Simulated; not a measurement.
# Mg3N3O, a composed functional: a self-consistent calculation at fixed positions

Program: an electronic-structure code (development build), plane waves with its own PAW datasets. The cell is a crystal's, with a point defect. It was generated, and needn't be a real material.

## Input

Lengths are in Å, energies in eV and positions fractional. Keys for the starting density, mixing and convergence are left out.

```yaml
crystal:
  lattice:
    - [3.117164, 0.010326, -0.00658]
    - [0.010461, 3.153569, -0.000585]
    - [-0.016381, -0.001437, 7.836441]
  atoms:
    - { symbol: Mg, position: [0.996248, 0.038331, 0.986859] }
    - { symbol: Mg, position: [0.476163, 0.501855, 0.258687] }
    - { symbol: Mg, position: [0.495105, 0.518928, 0.721645] }
    - { symbol: "N", position: [0.501848, 0.461524, 0.016972] }
    - { symbol: "N", position: [0.992776, 0.986532, 0.351497] }
    - { symbol: "N", position: [0.029294, 0.010518, 0.657343] }
    - { symbol: O, position: [0.933116, 0.018921, 0.495923] }
kpoints:
  mp_grid: { grid: [6, 6, 3], shift: [0.5, 0.5, 0.5] }
magnetization:
  spin_polarized: false
scf:
  occupations: { method: fermi_dirac }
  lower_state_search: "off"
hamiltonian:
  pseudopotentials: { kind: paw }
  xc: { exchange: { rpbe: 0.44, rpw86: 0.56 }, correlation: pbe }
total_charge: -1
basis:
  ecutwfc: 420
```

## Result

- Free energy: -7510.3489 eV per cell, -1072.9070 eV per atom (its zero depends on the PAW datasets)
- Energy extrapolated to zero smearing: -7510.3334 eV per cell
- Valence electrons: 52
- k-points at the start of the run: 54
- Spin: not polarised

Electrons near each atom are the smooth valence density's integral over a sphere (radii in Å: Mg 1.40, N 1.02, O 0.95). The spheres may overlap, only waves up to 11 Å⁻¹ are summed, and the values aren't ionic charges.

| Atom | Electrons |
|---|---|
| Mg 1 | 9.46 |
| Mg 2 | 9.66 |
| Mg 3 | 9.38 |
| N 4 | 4.99 |
| N 5 | 6.00 |
| N 6 | 5.46 |
| O 7 | 6.68 |

Long-wave Fourier components of the smooth valence density, as its integral over the cell times exp(-iG·r), in electrons:

| h k l | d, Å | Re | Im |
|---|---|---|---|
| 0 0 1 | 7.836 | 0.84 | 0.09 |
| 0 0 2 | 3.918 | -1.55 | -1.08 |
| 0 1 0 | 3.154 | 0.40 | -2.18 |
| 1 0 0 | 3.117 | 0.05 | 0.23 |
| 0 1 -1 | 2.926 | -2.76 | -3.31 |
| 0 1 1 | 2.925 | -3.33 | -1.13 |
| 1 0 -1 | 2.901 | -2.29 | -2.12 |
| 1 0 1 | 2.892 | -2.60 | -0.27 |
| 0 0 3 | 2.612 | 16.3 | 0.74 |
| 0 1 -2 | 2.457 | 17.6 | -6.96 |
| 0 1 2 | 2.456 | 17.5 | -0.03 |
| 1 0 -2 | 2.444 | 17.8 | -0.46 |
| 1 0 2 | 2.434 | 16.5 | 6.69 |
| 1 1 0 | 2.224 | 28.3 | 0.36 |

This state isn't known to be the ground state.
